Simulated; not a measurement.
# Bi2Sb2O8Mn, r2SCAN: a self-consistent calculation at fixed positions

Program: an electronic-structure code (development build), plane waves with its own PAW datasets. The cell is a crystal's, with a point defect. It was generated, and needn't be a real material.

## Input

Lengths are in Å, energies in eV and positions fractional. Keys for the starting density, mixing and convergence are left out.

```yaml
crystal:
  lattice:
    - [0.006109, 5.090728, 0.09712]
    - [5.561581, 0.006827, 0.025917]
    - [-1.643074, 2.427876, -5.767841]
  atoms:
    - { symbol: Bi, position: [0.75656, 0.721098, 0.484736] }
    - { symbol: Bi, position: [0.265313, 0.248634, 0.486119] }
    - { symbol: Sb, position: [0.034684, 0.992936, 0.016399] }
    - { symbol: Sb, position: [0.476048, 0.49118, 0.999654] }
    - { symbol: O, position: [0.008664, 0.968846, 0.658944] }
    - { symbol: O, position: [0.190863, 0.498732, 0.310855] }
    - { symbol: O, position: [0.97204, 0.036973, 0.301643] }
    - { symbol: O, position: [0.799422, 0.504228, 0.695734] }
    - { symbol: O, position: [0.380769, 0.215034, 0.880042] }
    - { symbol: O, position: [0.740231, 0.328202, 0.115158] }
    - { symbol: O, position: [0.623572, 0.792841, 0.109682] }
    - { symbol: O, position: [0.288115, 0.637944, 0.862964] }
    - { symbol: Mn, position: [0.62381, 0.031988, 0.878158] }
kpoints:
  mp_grid: { grid: [4, 4, 3], shift: [0.5, 0.5, 0.0] }
magnetization:
  spin_polarized: false
scf:
  occupations: { method: cold, width: 0.0382 }
  lower_state_search: "off"
hamiltonian:
  pseudopotentials: { kind: paw }
  xc: r2scan
basis:
  ecutwfc: 500
```

## Result

- Free energy: -46259.1939 eV per cell, -3558.3995 eV per atom (its zero depends on the PAW datasets)
- Energy extrapolated to zero smearing: -46259.1939 eV per cell
- Valence electrons: 123
- k-points at the start of the run: 24
- Spin: not polarised

Electrons near each atom are the smooth valence density's integral over a sphere (radii in Å: Bi 1.40, Sb 1.40, O 0.95, Mn 1.40). The spheres may overlap, only waves up to 11 Å⁻¹ are summed, and the values aren't ionic charges.

| Atom | Electrons |
|---|---|
| Bi 1 | 12.85 |
| Bi 2 | 12.60 |
| Sb 3 | 13.89 |
| Sb 4 | 14.88 |
| O 5 | 5.73 |
| O 6 | 5.80 |
| O 7 | 5.93 |
| O 8 | 5.75 |
| O 9 | 6.23 |
| O 10 | 5.70 |
| O 11 | 5.75 |
| O 12 | 5.84 |
| Mn 13 | 16.20 |

Long-wave Fourier components of the smooth valence density, as its integral over the cell times exp(-iG·r), in electrons:

| h k l | d, Å | Re | Im |
|---|---|---|---|
| 0 0 1 | 5.805 | 17.8 | 6.11 |
| 0 1 0 | 5.344 | 7.06 | -3.59 |
| 1 0 0 | 4.728 | -4.79 | 5.98 |
| 0 1 -1 | 4.621 | 7.56 | -8.51 |
| 1 0 1 | 4.595 | -20.9 | -5.98 |
| 1 1 0 | 3.741 | 1.71 | 10.2 |
| 1 -1 1 | 3.705 | -2.32 | -1.87 |
| 0 1 1 | 3.481 | 6.95 | 2.86 |
| 1 -1 0 | 3.370 | 30.3 | 3.72 |
| 1 1 1 | 3.298 | 22.6 | 3.19 |
| 1 0 -1 | 3.140 | -14.3 | 10.4 |
| 1 0 2 | 3.024 | 2.72 | -13.4 |
| 1 1 -1 | 3.011 | 30.8 | 10.1 |
| 1 -1 2 | 2.924 | 17.0 | -12.5 |

This state isn't known to be the ground state.
